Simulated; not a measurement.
# FW, PBEsol with spin-orbit coupling: a self-consistent calculation at fixed positions

Program: an electronic-structure code (development build), plane waves with its own PAW datasets. The cell is a known structure type with other elements put in, at an estimated volume. It was generated, and needn't be a real material.

## Input

Lengths are in Å, energies in eV and positions fractional. Keys for the starting density, mixing and convergence are left out.

```yaml
crystal:
  lattice:
    - [1.52062081, 2.63379148, 0.0]
    - [-1.52062081, 2.63379148, 0.0]
    - [0.0, 0.0, 2.97018111]
  atoms:
    - { symbol: F, position: [0.0, 0.0, 0.0] }
    - { symbol: W, position: [0.66667, 0.66666, 0.5], spin: 1, spin_axis: [0.0, 0.0, 1.0] }
kpoints:
  mp_grid: { grid: [7, 7, 6], shift: [0.0, 0.0, 0.5] }
magnetization:
  noncollinear: true
  spin_orbit: true
scf:
  occupations: { method: gaussian, width: 0.0994 }
hamiltonian:
  pseudopotentials: { kind: paw_fr }
  xc: pbesol
basis:
  ecutwfc: 420
```

## Result

- Free energy: -11076.5159 eV per cell, -5538.2580 eV per atom (its zero depends on the PAW datasets)
- Energy extrapolated to zero smearing: -11076.5091 eV per cell
- Valence electrons: 21
- k-points at the start of the run: 36
- Spin: spinor wavefunctions, with every site's spin moment under 0.01 μB

Electrons near each atom are the smooth valence density's integral over a sphere (radii in Å: F 0.96, W 1.40). The spheres may overlap, only waves up to 11 Å⁻¹ are summed, and the values aren't ionic charges.

| Atom | Electrons |
|---|---|
| F 1 | 6.75 |
| W 2 | 12.38 |

Long-wave Fourier components of the smooth valence density, as its integral over the cell times exp(-iG·r), in electrons:

| h k l | d, Å | Re | Im |
|---|---|---|---|
| 0 0 1 | 2.970 | -2.03 | 0.00 |
| 1 1 0 | 2.634 | 1.75 | -5.32 |
| 0 1 0 | 2.634 | 1.75 | 5.32 |
| 1 0 0 | 2.634 | 1.75 | 5.32 |
| 1 0 1 | 1.971 | 5.78 | -3.25 |
| 1 0 -1 | 1.971 | 5.78 | -3.25 |
| 1 1 1 | 1.971 | 5.78 | 3.25 |
| 1 1 -1 | 1.971 | 5.78 | 3.25 |
| 0 1 1 | 1.971 | 5.78 | -3.25 |
| 0 1 -1 | 1.971 | 5.78 | -3.25 |
| 1 2 0 | 1.521 | 4.72 | 0.00 |
| 1 -1 0 | 1.521 | 4.72 | 0.00 |
| 2 1 0 | 1.521 | 4.72 | 0.00 |
| 0 0 2 | 1.485 | 4.62 | 0.00 |

This state isn't known to be the ground state.
